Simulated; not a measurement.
# Bi, r2SCAN: a self-consistent calculation at fixed positions

Program: an electronic-structure code (development build), plane waves with its own PAW datasets. The cell is a known structure type with other elements put in, then strained and with its atoms displaced. It was generated, and needn't be a real material.

## Input

Lengths are in Å, energies in eV and positions fractional. Keys for the starting density, mixing and convergence are left out.

```yaml
crystal:
  lattice:
    - [-0.077055, 2.545015, 2.528307]
    - [2.565866, -0.018908, 2.470161]
    - [2.581232, 2.502235, -0.034274]
  atoms:
    - { symbol: Bi, position: [0.997145, 0.99733, 0.015755] }
kpoints:
  mp_grid: { grid: [6, 6, 6], shift: [0.0, 0.0, 0.0] }
magnetization:
  spin_polarized: false
scf:
  occupations: { method: methfessel_paxton, width: 0.0241 }
  lower_state_search: "off"
hamiltonian:
  pseudopotentials: { kind: paw }
  xc: r2scan
basis:
  ecutwfc: 500
```

## Result

- Free energy: -12410.7860 eV per cell, -12410.7860 eV per atom (its zero depends on the PAW datasets)
- Energy extrapolated to zero smearing: -12410.7859 eV per cell
- Valence electrons: 15
- k-points at the start of the run: 112
- Spin: not polarised

Electrons near each atom are the smooth valence density's integral over a sphere (radii in Å: Bi 1.40). The spheres may overlap, only waves up to 11 Å⁻¹ are summed, and the values aren't ionic charges.

| Atom | Electrons |
|---|---|
| Bi 1 | 12.69 |

Long-wave Fourier components of the smooth valence density, as its integral over the cell times exp(-iG·r), in electrons:

| h k l | d, Å | Re | Im |
|---|---|---|---|
| 1 0 0 | 3.015 | 7.88 | 0.14 |
| 0 0 1 | 2.950 | 7.66 | -0.76 |
| 0 1 0 | 2.926 | 7.63 | 0.13 |
| 1 1 1 | 2.898 | 7.54 | -0.48 |
| 0 1 1 | 2.610 | 6.62 | -0.55 |
| 1 0 1 | 2.533 | 6.36 | -0.52 |
| 1 1 0 | 2.515 | 6.31 | 0.22 |
| 1 0 -1 | 1.845 | 3.72 | 0.44 |
| 1 -1 0 | 1.839 | 3.73 | 0.00 |
| 1 1 2 | 1.796 | 3.50 | -0.58 |
| 2 1 1 | 1.792 | 3.53 | -0.16 |
| 1 2 1 | 1.780 | 3.47 | -0.17 |
| 0 1 -1 | 1.777 | 3.44 | 0.40 |
| 1 -1 -1 | 1.592 | 2.61 | 0.26 |

This state isn't known to be the ground state.
